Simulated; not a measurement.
# SnInH8, r2SCAN: a self-consistent calculation at fixed positions

Program: an electronic-structure code (development build), plane waves with its own PAW datasets. The cell is a crystal's, with a point defect. It was generated, and needn't be a real material.

## Input

Lengths are in Å, energies in eV and positions fractional. Keys for the starting density, mixing and convergence are left out.

```yaml
crystal:
  lattice:
    - [0.021698, 4.42634, -0.038973]
    - [4.310117, -2.191998, 0.048276]
    - [-0.187885, 2.277896, -7.478495]
  atoms:
    - { symbol: Sn, position: [0.928728, 0.75517, 0.748487] }
    - { symbol: In, position: [0.080344, 0.258257, 0.250631] }
    - { symbol: H, position: [0.978828, 0.454944, 0.806392] }
    - { symbol: H, position: [0.323475, 0.047079, 0.697947] }
    - { symbol: H, position: [0.023569, 0.548305, 0.198862] }
    - { symbol: H, position: [0.679085, 0.954137, 0.304339] }
    - { symbol: H, position: [0.751257, 0.647712, 0.577417] }
    - { symbol: H, position: [0.672465, 0.850327, 0.918192] }
    - { symbol: H, position: [0.249293, 0.363201, 0.423225] }
    - { symbol: H, position: [0.320155, 0.141992, 0.072033] }
kpoints:
  mp_grid: { grid: [5, 4, 3], shift: [0.0, 0.5, 0.0] }
magnetization:
  spin_polarized: false
scf:
  occupations: { method: fermi_dirac }
  lower_state_search: "off"
hamiltonian:
  pseudopotentials: { kind: paw }
  xc: r2scan
total_charge: -1
basis:
  ecutwfc: 500
```

## Result

- Free energy: -11772.2197 eV per cell, -1177.2220 eV per atom (its zero depends on the PAW datasets)
- Energy extrapolated to zero smearing: -11772.2197 eV per cell
- Valence electrons: 36
- k-points at the start of the run: 30
- Spin: not polarised

Electrons near each atom are the smooth valence density's integral over a sphere (radii in Å: Sn 1.40, In 1.40, H 0.66). The spheres may overlap, only waves up to 11 Å⁻¹ are summed, and the values aren't ionic charges.

| Atom | Electrons |
|---|---|
| Sn 1 | 12.79 |
| In 2 | 12.06 |
| H 3 | 0.68 |
| H 4 | 0.70 |
| H 5 | 0.70 |
| H 6 | 0.69 |
| H 7 | 0.69 |
| H 8 | 0.71 |
| H 9 | 0.72 |
| H 10 | 0.70 |

Long-wave Fourier components of the smooth valence density, as its integral over the cell times exp(-iG·r), in electrons:

| h k l | d, Å | Re | Im |
|---|---|---|---|
| 0 0 1 | 7.457 | -0.15 | 0.60 |
| 0 1 0 | 4.319 | -0.19 | 0.70 |
| 1 0 1 | 3.824 | -8.82 | 0.67 |
| 1 0 0 | 3.823 | 16.8 | -0.27 |
| 1 -1 1 | 3.822 | 16.8 | 0.46 |
| 0 1 -1 | 3.792 | 19.7 | -0.89 |
| 1 -1 0 | 3.765 | 8.43 | -0.40 |
| 0 0 2 | 3.728 | -19.2 | 0.01 |
| 0 1 1 | 3.684 | -17.9 | 0.71 |
| 1 -1 2 | 3.127 | -8.07 | 0.36 |
| 1 0 2 | 3.096 | -16.1 | -0.22 |
| 1 0 -1 | 3.094 | 7.60 | -0.78 |
| 1 -1 -1 | 3.034 | -16.1 | -0.71 |
| 0 1 -2 | 2.870 | -0.09 | -0.80 |

This state isn't known to be the ground state.
